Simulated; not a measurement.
# Pr2N6Ti8, PBE: a self-consistent calculation at fixed positions

Program: an electronic-structure code (development build), plane waves with its own PAW datasets. The cell is a known structure type with other elements put in, then strained and with its atoms displaced. It was generated, and needn't be a real material.

## Input

Lengths are in Å, energies in eV and positions fractional. Keys for the starting density, mixing and convergence are left out.

```yaml
crystal:
  lattice:
    - [1.587695, 2.751562, -0.000857]
    - [-1.58712, 2.75123, -0.009377]
    - [0.06664, -0.046219, 24.578618]
  atoms:
    - { symbol: Pr, position: [0.332733, 0.342755, 0.254083] }
    - { symbol: Pr, position: [0.647344, 0.66154, 0.749827] }
    - { symbol: "N", position: [0.001069, 0.005513, 0.001486] }
    - { symbol: "N", position: [0.033047, 0.950938, 0.499643] }
    - { symbol: Ti, position: [0.991671, 0.026798, 0.151544] }
    - { symbol: Ti, position: [0.007406, 0.968687, 0.655279] }
    - { symbol: Ti, position: [0.941512, 0.03497, 0.344835] }
    - { symbol: Ti, position: [0.996021, 0.006961, 0.845865] }
    - { symbol: Ti, position: [0.332179, 0.348136, 0.05434] }
    - { symbol: Ti, position: [0.663995, 0.649879, 0.54976] }
    - { symbol: Ti, position: [0.332041, 0.331349, 0.448978] }
    - { symbol: Ti, position: [0.654029, 0.711016, 0.942081] }
    - { symbol: "N", position: [0.669394, 0.68564, 0.104999] }
    - { symbol: "N", position: [0.289186, 0.354666, 0.605925] }
    - { symbol: "N", position: [0.684786, 0.639692, 0.39165] }
    - { symbol: "N", position: [0.30056, 0.352011, 0.895704] }
kpoints:
  mp_grid: { grid: [6, 7, 1], shift: [0.0, 0.0, 0.5] }
magnetization:
  spin_polarized: false
scf:
  occupations: { method: fermi_dirac }
  lower_state_search: "off"
hamiltonian:
  pseudopotentials: { kind: paw }
  xc: pbe
basis:
  ecutwfc: 420
```

## Result

- Free energy: -36187.1920 eV per cell, -2261.6995 eV per atom (its zero depends on the PAW datasets)
- Energy extrapolated to zero smearing: -36186.8581 eV per cell
- Valence electrons: 152
- k-points at the start of the run: 22
- Spin: not polarised

Electrons near each atom are the smooth valence density's integral over a sphere (radii in Å: Pr 1.40, N 1.02, Ti 1.40). The spheres may overlap, only waves up to 11 Å⁻¹ are summed, and the values aren't ionic charges.

| Atom | Electrons |
|---|---|
| Pr 1 | 10.89 |
| Pr 2 | 10.89 |
| N 3 | 4.78 |
| N 4 | 4.88 |
| Ti 5 | 11.07 |
| Ti 6 | 11.08 |
| Ti 7 | 11.23 |
| Ti 8 | 11.08 |
| Ti 9 | 11.07 |
| Ti 10 | 11.04 |
| Ti 11 | 11.03 |
| Ti 12 | 11.08 |
| N 13 | 4.89 |
| N 14 | 4.83 |
| N 15 | 4.85 |
| N 16 | 4.91 |

Long-wave Fourier components of the smooth valence density, as its integral over the cell times exp(-iG·r), in electrons:

| h k l | d, Å | Re | Im |
|---|---|---|---|
| 0 0 1 | 24.578 | -0.23 | 0.15 |
| 0 0 2 | 12.289 | 9.55 | 0.97 |
| 0 0 3 | 8.193 | -0.45 | -0.42 |
| 0 0 4 | 6.145 | -7.74 | -1.59 |
| 0 0 5 | 4.916 | -6.26 | 0.11 |
| 0 0 6 | 4.096 | -1.77 | 0.81 |
| 0 0 7 | 3.511 | -1.62 | -0.27 |
| 0 0 8 | 3.072 | 3.44 | -2.63 |
| 1 1 0 | 2.751 | 8.72 | 1.47 |
| 1 0 0 | 2.750 | 9.12 | 0.84 |
| 0 1 0 | 2.750 | 7.78 | 0.27 |
| 1 1 -1 | 2.735 | -10.5 | -0.34 |
| 0 1 -1 | 2.735 | 15.3 | -0.48 |
| 1 0 1 | 2.734 | -6.03 | -0.18 |

This state isn't known to be the ground state.
